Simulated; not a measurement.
# Rb2O2Pd, PBEsol with spin-orbit coupling: a self-consistent calculation at fixed positions

Program: an electronic-structure code (development build), plane waves with its own PAW datasets. The cell is a known structure type with other elements put in, at an estimated volume. It was generated, and needn't be a real material.

## Input

Lengths are in Å, energies in eV and positions fractional. Keys for the starting density, mixing and convergence are left out.

```yaml
crystal:
  lattice:
    - [0.0, 4.220929, 0.0]
    - [4.220929, 0.0, 0.0]
    - [2.110464, 2.110464, -6.659665]
  atoms:
    - { symbol: Rb, position: [0.3451, 0.3451, 0.3098] }
    - { symbol: Rb, position: [0.6549, 0.6549, 0.6902] }
    - { symbol: O, position: [0.1273, 0.1273, 0.7454] }
    - { symbol: O, position: [0.8727, 0.8727, 0.2546] }
    - { symbol: Pd, position: [0.0, 0.0, 0.0], spin: 1, spin_axis: [0.28919, 0.28919, -0.91255] }
kpoints:
  mp_grid: { grid: [5, 5, 3], shift: [0.0, 0.0, 0.0] }
magnetization:
  noncollinear: true
  spin_orbit: true
scf:
  occupations: { method: fermi_dirac }
hamiltonian:
  pseudopotentials: { kind: paw_fr }
  xc: pbesol
basis:
  ecutwfc: 420
```

## Result

- Free energy: -14463.7623 eV per cell, -2892.7525 eV per atom (its zero depends on the PAW datasets)
- Energy extrapolated to zero smearing: -14463.7523 eV per cell
- Valence electrons: 48
- k-points at the start of the run: 24
- Spin: spinor wavefunctions
- Total spin moment of the cell: about (1.4, 1.4, 0.0) μB

Electrons near each atom are the smooth valence density's integral over a sphere (radii in Å: Rb 1.40, O 0.95, Pd 1.40). The spheres may overlap, only waves up to 11 Å⁻¹ are summed, and the values aren't ionic charges. The spin moments are the program's own, under a smooth weight round each atom that overlaps its neighbours', so an atom can show some of a neighbour's spin and they needn't add up to the total.

| Atom | Electrons | Spin moment (x, y, z), μB |
|---|---|---|
| Rb 1 | 7.47 | 0.01, 0.01, 0.00 |
| Rb 2 | 7.47 | 0.01, 0.01, 0.00 |
| O 3 | 5.72 | 0.41, 0.41, 0.00 |
| O 4 | 5.72 | 0.41, 0.41, 0.00 |
| Pd 5 | 18.56 | 0.63, 0.63, 0.00 |

Long-wave Fourier components of the smooth valence density, as its integral over the cell times exp(-iG·r), in electrons:

| h k l | d, Å | Re | Im |
|---|---|---|---|
| 0 0 1 | 6.660 | 10.6 | 0.00 |
| 0 1 0 | 4.024 | 14.7 | 0.00 |
| 1 0 0 | 4.024 | 14.7 | 0.00 |
| 0 1 1 | 4.024 | 14.7 | 0.00 |
| 1 0 1 | 4.024 | 14.7 | 0.00 |
| 0 0 2 | 3.330 | -3.90 | 0.00 |
| 0 1 -1 | 3.059 | 13.3 | 0.00 |
| 1 0 -1 | 3.059 | 13.3 | 0.00 |
| 0 1 2 | 3.059 | 13.3 | 0.00 |
| 1 0 2 | 3.059 | 13.3 | 0.00 |
| 1 -1 0 | 2.985 | 28.6 | 0.00 |
| 1 1 1 | 2.985 | 28.6 | 0.00 |
| 1 1 0 | 2.724 | 7.46 | 0.00 |
| 1 -1 1 | 2.724 | 7.46 | 0.00 |

This state isn't known to be the ground state.
